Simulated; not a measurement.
# Se16Hg4In8, a composed functional: a self-consistent calculation at fixed positions

Program: an electronic-structure code (development build), plane waves with its own PAW datasets. The cell is a slab in vacuum. It was generated, and needn't be a real material.

## Input

Lengths are in Å, energies in eV and positions fractional. Keys for the starting density, mixing and convergence are left out.

```yaml
crystal:
  lattice:
    - [5.744956, 0.0, 0.0]
    - [0.137602, -5.85899, 0.0]
    - [0.0, 0.0, 39.47430785]
  atoms:
    - { symbol: Se, position: [0.526361, 0.513969, 0.24616572] }
    - { symbol: Se, position: [0.038131, 0.025257, 0.39874918] }
    - { symbol: Se, position: [0.552617, 0.572845, 0.54753381] }
    - { symbol: Se, position: [0.036171, 0.057724, 0.70993012] }
    - { symbol: Se, position: [0.499399, 0.02069, 0.3375235] }
    - { symbol: Se, position: [0.067212, 0.536061, 0.48453467] }
    - { symbol: Se, position: [0.444598, 0.094267, 0.62915938] }
    - { symbol: Se, position: [0.999986, 0.551252, 0.77601603] }
    - { symbol: Se, position: [0.065173, 0.113224, 0.24776032] }
    - { symbol: Se, position: [0.542674, 0.565456, 0.40030349] }
    - { symbol: Se, position: [0.977531, 0.037619, 0.54869429] }
    - { symbol: Se, position: [0.513098, 0.614631, 0.69899291] }
    - { symbol: Se, position: [0.068556, 0.588751, 0.32960757] }
    - { symbol: Se, position: [0.472313, 0.062666, 0.48052758] }
    - { symbol: Se, position: [0.974912, 0.578936, 0.63531948] }
    - { symbol: Se, position: [0.550166, 0.086956, 0.78467007] }
    - { symbol: Hg, position: [0.344772, 0.324603, 0.29509302] }
    - { symbol: Hg, position: [0.811537, 0.83588, 0.44177838] }
    - { symbol: Hg, position: [0.239785, 0.29215, 0.59202074] }
    - { symbol: Hg, position: [0.751298, 0.812127, 0.74027803] }
    - { symbol: In, position: [0.281129, 0.807076, 0.21532993] }
    - { symbol: In, position: [0.791257, 0.303665, 0.36778325] }
    - { symbol: In, position: [0.305217, 0.845641, 0.52080085] }
    - { symbol: In, position: [0.724524, 0.342101, 0.6635085] }
    - { symbol: In, position: [0.785692, 0.793282, 0.29317177] }
    - { symbol: In, position: [0.264232, 0.309246, 0.44645556] }
    - { symbol: In, position: [0.817011, 0.849404, 0.58949993] }
    - { symbol: In, position: [0.227443, 0.301738, 0.74040818] }
kpoints:
  mp_grid: { grid: [3, 3, 1], shift: [0.5, 0.5, 0.0] }
magnetization:
  spin_polarized: false
scf:
  occupations: { method: gaussian, width: 0.0433 }
  lower_state_search: "off"
hamiltonian:
  pseudopotentials: { kind: paw }
  xc: { exchange: r2scan, correlation: pbesol }
efield:
  axis: 3
  dipole_correction: true
basis:
  ecutwfc: 500
```

## Result

- Free energy: -188082.5920 eV per cell, -6717.2354 eV per atom (its zero depends on the PAW datasets)
- Energy extrapolated to zero smearing: -188082.5812 eV per cell
- Valence electrons: 440
- k-points at the start of the run: 5
- Spin: not polarised

Electrons near each atom are the smooth valence density's integral over a sphere (radii in Å: Se 1.40, Hg 1.40, In 1.40). The spheres may overlap, only waves up to 11 Å⁻¹ are summed, and the values aren't ionic charges.

| Atom | Electrons |
|---|---|
| Se 1 | 15.10 |
| Se 2 | 15.17 |
| Se 3 | 15.12 |
| Se 4 | 15.34 |
| Se 5 | 15.02 |
| Se 6 | 15.22 |
| Se 7 | 15.34 |
| Se 8 | 15.05 |
| Se 9 | 15.00 |
| Se 10 | 15.08 |
| Se 11 | 15.44 |
| Se 12 | 15.18 |
| Se 13 | 15.12 |
| Se 14 | 15.44 |
| Se 15 | 15.22 |
| Se 16 | 14.78 |
| Hg 17 | 18.68 |
| Hg 18 | 18.55 |
| Hg 19 | 18.74 |
| Hg 20 | 18.77 |
| In 21 | 11.41 |
| In 22 | 11.50 |
| In 23 | 11.79 |
| In 24 | 11.60 |
| In 25 | 11.28 |
| In 26 | 11.65 |
| In 27 | 11.62 |
| In 28 | 11.69 |

Long-wave Fourier components of the smooth valence density, as its integral over the cell times exp(-iG·r), in electrons:

| h k l | d, Å | Re | Im |
|---|---|---|---|
| 0 0 1 | 39.474 | -223 | 11.3 |
| 0 0 2 | 19.737 | -67.7 | 6.06 |
| 0 0 3 | 13.158 | 43.8 | -10.2 |
| 0 0 4 | 9.869 | 61.1 | -11.9 |
| 0 0 5 | 7.895 | 0.26 | 10.0 |
| 0 0 6 | 6.579 | -55.5 | 17.3 |
| 0 1 0 | 5.859 | 5.71 | -0.50 |
| 0 1 1 | 5.795 | -4.69 | 3.74 |
| 0 1 -1 | 5.795 | -8.57 | -2.81 |
| 1 0 0 | 5.743 | -0.91 | -9.89 |
| 1 0 1 | 5.684 | -29.5 | 16.5 |
| 1 0 -1 | 5.684 | 22.2 | -6.58 |
| 0 0 7 | 5.639 | 1.51 | -23.4 |
| 0 1 2 | 5.617 | 13.0 | 10.7 |

This state isn't known to be the ground state.
